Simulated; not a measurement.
# P2Sr2Ag2, PBE: a self-consistent calculation at fixed positions

Program: an electronic-structure code (development build), plane waves with its own PAW datasets. The cell is strained, with displaced atoms. It was generated, and needn't be a real material.

## Input

Lengths are in Å, energies in eV and positions fractional. Keys for the starting density, mixing and convergence are left out.

```yaml
crystal:
  lattice:
    - [4.393347, 0.006975, -0.098054]
    - [-2.190633, 3.84213, 0.104362]
    - [-0.183031, 0.119269, 8.501631]
  atoms:
    - { symbol: P, position: [0.321754, 0.684902, 0.270175] }
    - { symbol: P, position: [0.661293, 0.310664, 0.750385] }
    - { symbol: Sr, position: [0.997338, 0.987482, 0.019784] }
    - { symbol: Sr, position: [0.93829, 0.933687, 0.509209] }
    - { symbol: Ag, position: [0.304258, 0.637103, 0.757227] }
    - { symbol: Ag, position: [0.663861, 0.348157, 0.252382] }
kpoints:
  mp_grid: { grid: [5, 5, 2], shift: [0.0, 0.5, 0.5] }
magnetization:
  spin_polarized: false
scf:
  occupations: { method: fermi_dirac }
  lower_state_search: "off"
hamiltonian:
  pseudopotentials: { kind: paw }
  xc: pbe
basis:
  ecutwfc: 420
```

## Result

- Free energy: -23785.3699 eV per cell, -3964.2283 eV per atom (its zero depends on the PAW datasets)
- Energy extrapolated to zero smearing: -23785.3669 eV per cell
- Valence electrons: 68
- k-points at the start of the run: 25
- Spin: not polarised

Electrons near each atom are the smooth valence density's integral over a sphere (radii in Å: P 1.39, Sr 1.40, Ag 1.40). The spheres may overlap, only waves up to 11 Å⁻¹ are summed, and the values aren't ionic charges.

| Atom | Electrons |
|---|---|
| P 1 | 4.52 |
| P 2 | 4.50 |
| Sr 3 | 8.02 |
| Sr 4 | 8.04 |
| Ag 5 | 18.19 |
| Ag 6 | 18.20 |

Long-wave Fourier components of the smooth valence density, as the integral over the cell of the density times exp(-iG·r), in electrons:

| h k l | d, Å | Re | Im |
|---|---|---|---|
| 0 0 1 | 8.493 | -0.08 | -0.54 |
| 0 0 2 | 4.246 | -24.1 | 0.31 |
| 0 1 0 | 3.844 | -8.83 | 2.04 |
| 1 0 0 | 3.819 | -3.74 | 0.95 |
| 1 -1 0 | 3.806 | -4.81 | -1.38 |
| 1 -1 -1 | 3.543 | 21.1 | 1.88 |
| 0 1 1 | 3.541 | -17.3 | -2.80 |
| 1 0 -1 | 3.515 | -20.3 | -4.38 |
| 0 1 -1 | 3.465 | 17.7 | -0.08 |
| 1 0 1 | 3.452 | 21.0 | -0.54 |
| 1 -1 1 | 3.407 | -21.0 | -1.21 |
| 1 -1 -2 | 2.911 | 22.9 | 2.95 |
| 0 1 2 | 2.891 | 24.0 | 0.25 |
| 1 0 -2 | 2.874 | 18.9 | 5.05 |

This state isn't known to be the ground state.
